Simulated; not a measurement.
# Si2Ni2Ce, a composed functional: a self-consistent calculation at fixed positions

Program: an electronic-structure code (development build), plane waves with its own PAW datasets. The cell is a known structure type with other elements put in, at an estimated volume. It was generated, and needn't be a real material.

## Input

Lengths are in Å, energies in eV and positions fractional. Keys for the starting density, mixing and convergence are left out.

```yaml
crystal:
  lattice:
    - [0.0, 4.152, 0.0]
    - [4.152, 0.0, 0.0]
    - [2.076, 2.076, -4.759241]
  atoms:
    - { symbol: Si, position: [0.375, 0.375, 0.25] }
    - { symbol: Si, position: [0.625, 0.625, 0.75] }
    - { symbol: Ni, position: [0.75, 0.25, 0.5] }
    - { symbol: Ni, position: [0.25, 0.75, 0.5] }
    - { symbol: Ce, position: [0.0, 0.0, 0.0] }
kpoints:
  mp_grid: { grid: [5, 5, 4], shift: [0.0, 0.0, 0.0] }
magnetization:
  spin_polarized: false
scf:
  occupations: { method: fermi_dirac }
  lower_state_search: "off"
hamiltonian:
  pseudopotentials: { kind: paw }
  xc: { exchange: { pbe: 0.25, rpw86: 0.75 }, correlation: pbe }
basis:
  ecutwfc: 420
```

## Result

- Free energy: -19632.5210 eV per cell, -3926.5042 eV per atom (its zero depends on the PAW datasets)
- Energy extrapolated to zero smearing: -19632.4127 eV per cell
- Valence electrons: 56
- k-points at the start of the run: 33
- Spin: not polarised

Electrons near each atom are the smooth valence density's integral over a sphere (radii in Å: Si 1.40, Ni 1.38, Ce 1.40). The spheres may overlap, only waves up to 11 Å⁻¹ are summed, and the values aren't ionic charges.

| Atom | Electrons |
|---|---|
| Si 1 | 3.61 |
| Si 2 | 3.61 |
| Ni 3 | 17.79 |
| Ni 4 | 17.79 |
| Ce 5 | 9.35 |

Long-wave Fourier components of the smooth valence density, as its integral over the cell times exp(-iG·r), in electrons:

| h k l | d, Å | Re | Im |
|---|---|---|---|
| 0 0 1 | 4.759 | -24.0 | 0.00 |
| 0 1 0 | 3.806 | 3.75 | 0.00 |
| 0 1 1 | 3.806 | 3.75 | 0.00 |
| 1 0 0 | 3.806 | 3.75 | 0.00 |
| 1 0 1 | 3.806 | 3.75 | 0.00 |
| 1 1 1 | 2.936 | -20.6 | 0.00 |
| 1 -1 0 | 2.936 | -20.6 | 0.00 |
| 0 1 2 | 2.521 | 3.95 | 0.00 |
| 0 1 -1 | 2.521 | 3.95 | 0.00 |
| 1 0 2 | 2.521 | 3.95 | 0.00 |
| 1 0 -1 | 2.521 | 3.95 | 0.00 |
| 1 1 0 | 2.499 | 27.7 | 0.00 |
| 1 1 2 | 2.499 | 27.7 | 0.00 |
| 1 -1 1 | 2.499 | 27.7 | 0.00 |

This state isn't known to be the ground state.
